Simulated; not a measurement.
# AuPd, r2SCAN: a self-consistent calculation at fixed positions

Program: an electronic-structure code (development build), plane waves with its own PAW datasets. The system is an isolated atom, molecule or cluster in a periodic box.

## Input

Lengths are in Å, energies in eV and positions fractional. Keys for the starting density, mixing and convergence are left out.

```yaml
crystal:
  lattice:
    - [12.966798, 0.0, 0.0]
    - [0.0, 8.499251, 0.0]
    - [0.0, 0.0, 9.301845]
  atoms:
    - { symbol: Au, position: [0.684133508, 0.474814726, 0.58003824], spin: 1.0 }
    - { symbol: Pd, position: [0.315866492, 0.525185274, 0.41996176], spin: 2.0 }
kpoints:
  mp_grid: { grid: [1, 1, 1], shift: [0.0, 0.0, 0.0] }
magnetization:
  spin_polarized: true
scf:
  occupations: { method: fermi_dirac }
hamiltonian:
  pseudopotentials: { kind: paw }
  xc: r2scan
basis:
  ecutwfc: 500
```

## Result

- Free energy: -20141.9316 eV per cell, -10070.9658 eV per atom (its zero depends on the PAW datasets)
- Energy extrapolated to zero smearing: -20141.8655 eV per cell
- Valence electrons: 37
- k-points at the start of the run: 1
- Spin: collinear
- Total spin moment of the cell: about 0.8 μB

Electrons near each atom are the smooth valence density's integral over a sphere (radii in Å: Au 1.40, Pd 1.40). The spheres may overlap, only waves up to 11 Å⁻¹ are summed, and the values aren't ionic charges. The spin moments are the program's own, from other spheres that don't overlap.

| Atom | Electrons | Spin moment, μB |
|---|---|---|
| Au 1 | 17.62 | 0.73 |
| Pd 2 | 16.96 | 0.02 |

Long-wave Fourier components of the smooth valence density, as its integral over the cell times exp(-iG·r), in electrons:

| h k l | d, Å | Re | Im |
|---|---|---|---|
| 1 0 0 | 12.967 | -14.5 | 1.09 |
| 0 0 1 | 9.302 | -30.8 | 0.52 |
| 0 1 0 | 8.499 | -34.3 | -0.16 |
| 1 0 1 | 7.558 | -3.03 | -0.96 |
| 1 0 -1 | 7.558 | 27.2 | -0.58 |
| 1 1 0 | 7.108 | 18.4 | -0.77 |
| 1 -1 0 | 7.108 | 8.58 | -0.89 |
| 2 0 0 | 6.483 | -22.5 | -0.64 |
| 0 1 1 | 6.274 | 31.1 | -0.28 |
| 0 1 -1 | 6.274 | 26.1 | 0.51 |
| 1 1 1 | 5.648 | -2.24 | 0.73 |
| 1 1 -1 | 5.648 | -28.4 | 0.34 |
| 1 -1 1 | 5.648 | 7.88 | 0.71 |
| 1 -1 -1 | 5.648 | -22.2 | 0.53 |

This state isn't known to be the ground state.
